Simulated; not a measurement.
# Au8Ba4, a composed functional: a self-consistent calculation at fixed positions

Program: an electronic-structure code (development build), plane waves with its own PAW datasets. The cell is a known structure type with other elements put in, then strained and with its atoms displaced. It was generated, and needn't be a real material.

## Input

Lengths are in Å, energies in eV and positions fractional. Keys for the starting density, mixing and convergence are left out.

```yaml
crystal:
  lattice:
    - [7.827746, -0.017301, -0.196589]
    - [-0.010361, 4.318666, 0.155347]
    - [-0.235617, 0.310913, 9.002946]
  atoms:
    - { symbol: Au, position: [0.036978, 0.24302, 0.86144] }
    - { symbol: Au, position: [0.471709, 0.775971, 0.32309] }
    - { symbol: Au, position: [0.526168, 0.261064, 0.660715] }
    - { symbol: Au, position: [0.96291, 0.76333, 0.171352] }
    - { symbol: Ba, position: [0.233531, 0.227863, 0.126171] }
    - { symbol: Ba, position: [0.24941, 0.733301, 0.609954] }
    - { symbol: Ba, position: [0.75411, 0.231993, 0.355096] }
    - { symbol: Ba, position: [0.746223, 0.766368, 0.889038] }
    - { symbol: Au, position: [0.13905, 0.222182, 0.431941] }
    - { symbol: Au, position: [0.348991, 0.775275, 0.934038] }
    - { symbol: Au, position: [0.614938, 0.225776, 0.073963] }
    - { symbol: Au, position: [0.859337, 0.709188, 0.594012] }
kpoints:
  mp_grid: { grid: [3, 4, 2], shift: [0.5, 0.5, 0.5] }
magnetization:
  spin_polarized: false
scf:
  occupations: { method: fermi_dirac }
  lower_state_search: "off"
hamiltonian:
  pseudopotentials: { kind: paw }
  xc: { exchange: pbe, correlation: lda }
basis:
  ecutwfc: 420
```

## Result

- Free energy: -129996.1086 eV per cell, -10833.0091 eV per atom (its zero depends on the PAW datasets)
- Energy extrapolated to zero smearing: -129996.1034 eV per cell
- Valence electrons: 192
- k-points at the start of the run: 12
- Spin: not polarised

Electrons near each atom are the smooth valence density's integral over a sphere (radii in Å: Au 1.40, Ba 1.40). The spheres may overlap, only waves up to 11 Å⁻¹ are summed, and the values aren't ionic charges.

| Atom | Electrons |
|---|---|
| Au 1 | 17.92 |
| Au 2 | 17.91 |
| Au 3 | 17.88 |
| Au 4 | 17.95 |
| Ba 5 | 7.64 |
| Ba 6 | 7.60 |
| Ba 7 | 7.57 |
| Ba 8 | 7.56 |
| Au 9 | 18.04 |
| Au 10 | 17.95 |
| Au 11 | 18.04 |
| Au 12 | 17.93 |

Long-wave Fourier components of the smooth valence density, as its integral over the cell times exp(-iG·r), in electrons:

| h k l | d, Å | Re | Im |
|---|---|---|---|
| 0 0 1 | 8.977 | 4.54 | -3.13 |
| 1 0 0 | 7.820 | -0.54 | -2.74 |
| 1 0 -1 | 6.051 | -4.02 | -2.08 |
| 1 0 1 | 5.753 | -4.31 | 0.48 |
| 0 0 2 | 4.489 | 9.07 | -3.09 |
| 0 1 0 | 4.311 | 8.16 | -0.47 |
| 0 1 1 | 3.997 | 14.5 | -7.63 |
| 1 0 -2 | 3.982 | -22.5 | -11.3 |
| 2 0 0 | 3.910 | 23.8 | -1.33 |
| 1 0 2 | 3.810 | 26.5 | -3.00 |
| 0 1 -1 | 3.784 | -2.52 | 7.42 |
| 1 -1 0 | 3.778 | -0.69 | -6.00 |
| 1 1 0 | 3.772 | -5.35 | -3.02 |
| 2 0 -1 | 3.654 | 9.31 | 3.00 |

This state isn't known to be the ground state.
